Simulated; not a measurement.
# O3Au2Rb2Na4, a composed functional: a self-consistent calculation at fixed positions

Program: an electronic-structure code (development build), plane waves with its own PAW datasets. The cell is a crystal's, with a point defect. It was generated, and needn't be a real material.

## Input

Lengths are in Å, energies in eV and positions fractional. Keys for the starting density, mixing and convergence are left out.

```yaml
crystal:
  lattice:
    - [10.162594, 0.007607, 0.000662]
    - [0.004284, 5.715066, -0.001522]
    - [0.000273, -0.001113, 4.183185]
  atoms:
    - { symbol: O, position: [0.64908, 0.265973, 0.49001] }
    - { symbol: O, position: [0.339099, 0.722983, 0.504455] }
    - { symbol: O, position: [0.838848, 0.785561, 0.977532] }
    - { symbol: Au, position: [0.50845, 0.495982, 0.505566] }
    - { symbol: Au, position: [0.992172, 0.028795, 0.017526] }
    - { symbol: Rb, position: [0.49894, 0.979035, 0.014602] }
    - { symbol: Rb, position: [0.993527, 0.495733, 0.510972] }
    - { symbol: Na, position: [0.722201, 0.431697, 0.025342] }
    - { symbol: Na, position: [0.265036, 0.604514, 0.975905] }
    - { symbol: Na, position: [0.233928, 0.101428, 0.473704] }
    - { symbol: Na, position: [0.766472, 0.915338, 0.503545] }
kpoints:
  mp_grid: { grid: [2, 3, 4], shift: [0.0, 0.0, 0.0] }
magnetization:
  spin_polarized: false
scf:
  occupations: { method: fermi_dirac, width: 0.0237 }
  lower_state_search: "off"
hamiltonian:
  pseudopotentials: { kind: paw }
  xc: { exchange: pbe, correlation: none }
basis:
  ecutwfc: 420
```

## Result

- Free energy: -40055.0699 eV per cell, -3641.3700 eV per atom (its zero depends on the PAW datasets)
- Energy extrapolated to zero smearing: -40055.0699 eV per cell
- Valence electrons: 110
- k-points at the start of the run: 14
- Spin: not polarised

Electrons near each atom are the smooth valence density's integral over a sphere (radii in Å: O 0.95, Au 1.40, Rb 1.40, Na 1.40). The spheres may overlap, only waves up to 11 Å⁻¹ are summed, and the values aren't ionic charges.

| Atom | Electrons |
|---|---|
| O 1 | 5.62 |
| O 2 | 5.54 |
| O 3 | 5.56 |
| Au 4 | 17.98 |
| Au 5 | 17.80 |
| Rb 6 | 7.48 |
| Rb 7 | 7.47 |
| Na 8 | 8.37 |
| Na 9 | 8.35 |
| Na 10 | 8.26 |
| Na 11 | 8.40 |

Long-wave Fourier components of the smooth valence density, as its integral over the cell times exp(-iG·r), in electrons:

| h k l | d, Å | Re | Im |
|---|---|---|---|
| 1 0 0 | 10.163 | -3.98 | 6.83 |
| 0 1 0 | 5.715 | -0.69 | 3.69 |
| 2 0 0 | 5.081 | 7.73 | 3.94 |
| 1 1 0 | 4.985 | 27.1 | 0.25 |
| 1 -1 0 | 4.978 | 19.0 | 0.88 |
| 0 0 1 | 4.183 | -5.33 | -1.81 |
| 1 0 1 | 3.869 | 23.0 | 3.36 |
| 1 0 -1 | 3.868 | 21.7 | 4.76 |
| 2 1 0 | 3.800 | -17.7 | -1.94 |
| 2 -1 0 | 3.795 | 17.4 | 10.5 |
| 3 0 0 | 3.388 | 5.83 | 6.41 |
| 0 1 -1 | 3.376 | 17.1 | 8.32 |
| 0 1 1 | 3.375 | 10.8 | 2.18 |
| 2 0 1 | 3.230 | 0.05 | 5.07 |

This state isn't known to be the ground state.
